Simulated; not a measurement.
# Pd2Sc2, r2SCAN: a self-consistent calculation at fixed positions

Program: an electronic-structure code (development build), plane waves with its own PAW datasets. The cell is strained, with displaced atoms. It was generated, and needn't be a real material.

## Input

Lengths are in Å, energies in eV and positions fractional. Keys for the starting density, mixing and convergence are left out.

```yaml
crystal:
  lattice:
    - [6.770289, -0.034525, -0.047732]
    - [-0.017262, 3.201535, 0.100566]
    - [-0.023866, 0.100566, 3.237341]
  atoms:
    - { symbol: Pd, position: [0.955132, 0.986679, 0.02372] }
    - { symbol: Pd, position: [0.476439, 0.021059, 0.016245] }
    - { symbol: Sc, position: [0.292683, 0.512803, 0.575642] }
    - { symbol: Sc, position: [0.766079, 0.450085, 0.495373] }
kpoints:
  mp_grid: { grid: [3, 6, 6], shift: [0.5, 0.5, 0.5] }
magnetization:
  spin_polarized: false
scf:
  occupations: { method: fermi_dirac }
  lower_state_search: "off"
hamiltonian:
  pseudopotentials: { kind: paw }
  xc: r2scan
basis:
  ecutwfc: 500
```

## Result

- Free energy: -18255.3169 eV per cell, -4563.8292 eV per atom (its zero depends on the PAW datasets)
- Energy extrapolated to zero smearing: -18255.2620 eV per cell
- Valence electrons: 58
- k-points at the start of the run: 54
- Spin: not polarised

Electrons near each atom are the smooth valence density's integral over a sphere (radii in Å: Pd 1.40, Sc 1.40). The spheres may overlap, only waves up to 11 Å⁻¹ are summed, and the values aren't ionic charges.

| Atom | Electrons |
|---|---|
| Pd 1 | 17.45 |
| Pd 2 | 17.58 |
| Sc 3 | 9.75 |
| Sc 4 | 9.75 |

Long-wave Fourier components of the smooth valence density, as its integral over the cell times exp(-iG·r), in electrons:

| h k l | d, Å | Re | Im |
|---|---|---|---|
| 1 0 0 | 6.769 | -2.06 | 2.45 |
| 2 0 0 | 3.385 | 10.2 | 15.6 |
| 0 0 1 | 3.232 | 11.9 | -0.22 |
| 0 1 0 | 3.197 | 11.5 | -2.13 |
| 1 0 -1 | 2.933 | -2.73 | 1.90 |
| 1 -1 0 | 2.902 | -1.06 | -0.51 |
| 1 0 1 | 2.901 | 3.59 | -0.65 |
| 1 1 0 | 2.880 | 2.61 | 3.63 |
| 2 0 -1 | 2.354 | 25.1 | 8.12 |
| 0 1 1 | 2.347 | 26.9 | -3.67 |
| 2 -1 0 | 2.336 | 25.0 | 3.41 |
| 2 0 1 | 2.321 | 24.5 | 0.43 |
| 2 1 0 | 2.313 | 24.8 | 4.62 |
| 3 0 0 | 2.256 | -0.11 | 1.51 |

This state isn't known to be the ground state.
